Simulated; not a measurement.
# EuS, a composed functional: a self-consistent calculation at fixed positions

Program: an electronic-structure code (development build), plane waves with its own PAW datasets. The cell is a known structure type with other elements put in, at an estimated volume. It was generated, and needn't be a real material.

## Input

Lengths are in Å, energies in eV and positions fractional. Keys for the starting density, mixing and convergence are left out.

```yaml
crystal:
  lattice:
    - [0.0, 3.046552, 3.046552]
    - [3.046552, 0.0, 3.046552]
    - [3.046552, 3.046552, 0.0]
  atoms:
    - { symbol: Eu, position: [0.0, 0.0, 0.0] }
    - { symbol: S, position: [0.5, 0.5, 0.5] }
kpoints:
  mp_grid: { grid: [5, 5, 5], shift: [0.0, 0.0, 0.0] }
magnetization:
  spin_polarized: false
scf:
  occupations: { method: fermi_dirac, width: 0.0194 }
  lower_state_search: "off"
hamiltonian:
  pseudopotentials: { kind: paw }
  xc: { exchange: { b88: 0.21, rpbe: 0.79 }, correlation: pbesol }
basis:
  ecutwfc: 420
```

## Result

- Free energy: -9698.2214 eV per cell, -4849.1107 eV per atom (its zero depends on the PAW datasets)
- Energy extrapolated to zero smearing: -9698.1704 eV per cell
- Valence electrons: 23
- k-points at the start of the run: 10
- Spin: not polarised

Electrons near each atom are the smooth valence density's integral over a sphere (radii in Å: Eu 1.40, S 1.32). The spheres may overlap, only waves up to 11 Å⁻¹ are summed, and the values aren't ionic charges.

| Atom | Electrons |
|---|---|
| Eu 1 | 14.68 |
| S 2 | 5.31 |

Long-wave Fourier components of the smooth valence density, as its integral over the cell times exp(-iG·r), in electrons:

| h k l | d, Å | Re | Im |
|---|---|---|---|
| 1 1 1 | 3.518 | 7.56 | 0.00 |
| 0 0 1 | 3.518 | 7.56 | 0.00 |
| 0 1 0 | 3.518 | 7.56 | 0.00 |
| 1 0 0 | 3.518 | 7.56 | 0.00 |
| 0 1 1 | 3.047 | 12.6 | 0.00 |
| 1 0 1 | 3.047 | 12.6 | 0.00 |
| 1 1 0 | 3.047 | 12.6 | 0.00 |
| 0 1 -1 | 2.154 | 7.77 | 0.00 |
| 1 0 -1 | 2.154 | 7.77 | 0.00 |
| 1 1 2 | 2.154 | 7.77 | 0.00 |
| 1 2 1 | 2.154 | 7.77 | 0.00 |
| 1 -1 0 | 2.154 | 7.77 | 0.00 |
| 2 1 1 | 2.154 | 7.77 | 0.00 |
| 0 1 2 | 1.837 | 4.75 | 0.00 |

A later search on this cell and these settings reached a state 175 meV per atom lower, so the state above isn't the ground state.
